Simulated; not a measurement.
# Co2O4, a composed functional: a self-consistent calculation at fixed positions

Program: an electronic-structure code (development build), plane waves with its own PAW datasets. The cell is a known structure type with other elements put in, at an estimated volume. It was generated, and needn't be a real material.

## Input

Lengths are in Å, energies in eV and positions fractional. Keys for the starting density, mixing and convergence are left out.

```yaml
crystal:
  lattice:
    - [3.080552, 0.0, 0.0]
    - [0.0, 4.253564, 0.0]
    - [0.501369, 0.0, 4.273878]
  atoms:
    - { symbol: Co, position: [0.0, 0.0, 0.0], spin: 3.0 }
    - { symbol: Co, position: [0.5, 0.5, 0.5], spin: -3.0 }
    - { symbol: O, position: [0.9607, 0.2968, 0.2951] }
    - { symbol: O, position: [0.5393, 0.7968, 0.2049] }
    - { symbol: O, position: [0.0393, 0.7032, 0.7049] }
    - { symbol: O, position: [0.4607, 0.2032, 0.7951] }
kpoints:
  mp_grid: { grid: [6, 4, 4], shift: [0, 0, 0] }
magnetization:
  spin_polarized: true
scf:
  occupations: { method: fermi_dirac }
hamiltonian:
  pseudopotentials: { kind: paw }
  xc:
    exchange: pbe
    correlation: pbe
    exx: { coeff: 0.156, omega: 0.292 }
basis:
  ecutwfc: 420
```

## Result

- Free energy: -12512.6368 eV per cell, -2085.4395 eV per atom (its zero depends on the PAW datasets)
- Energy extrapolated to zero smearing: -12512.6246 eV per cell
- Valence electrons: 58
- k-points at the start of the run: 52
- Spin: collinear
- Total spin moment of the cell: about 0.0 μB

Electrons near each atom are the smooth valence density's integral over a sphere (radii in Å: Co 1.39, O 0.95). The spheres may overlap, only waves up to 11 Å⁻¹ are summed, and the values aren't ionic charges. The spin moments are the program's own, from other spheres that don't overlap.

| Atom | Electrons | Spin moment, μB |
|---|---|---|
| Co 1 | 18.06 | 2.00 |
| Co 2 | 18.06 | -2.00 |
| O 3 | 5.70 | 0.01 |
| O 4 | 5.70 | -0.01 |
| O 5 | 5.70 | 0.01 |
| O 6 | 5.70 | -0.01 |

Long-wave Fourier components of the smooth valence density, as the integral over the cell of the density times exp(-iG·r), in electrons:

| h k l | d, Å | Re | Im |
|---|---|---|---|
| 0 1 1 | 3.015 | 26.0 | 0.00 |
| 0 1 -1 | 3.015 | 26.0 | 0.00 |
| 1 0 1 | 2.638 | 22.4 | 0.00 |
| 1 1 0 | 2.484 | 17.8 | 0.00 |
| 1 -1 0 | 2.484 | 17.8 | 0.00 |
| 1 0 -1 | 2.361 | 14.1 | 0.00 |
| 1 1 1 | 2.241 | -13.2 | 0.00 |
| 1 -1 1 | 2.241 | 13.2 | 0.00 |
| 0 0 2 | 2.137 | 9.02 | 0.00 |
| 0 2 0 | 2.127 | 9.17 | 0.00 |
| 1 1 -1 | 2.064 | 10.3 | 0.00 |
| 1 -1 -1 | 2.064 | -10.3 | 0.00 |
| 0 1 2 | 1.909 | 5.87 | 0.00 |
| 0 1 -2 | 1.909 | -5.87 | 0.00 |

This state isn't known to be the ground state. A hybrid can settle in a wrong state on a partly filled d or f shell, so these values are doubtful.
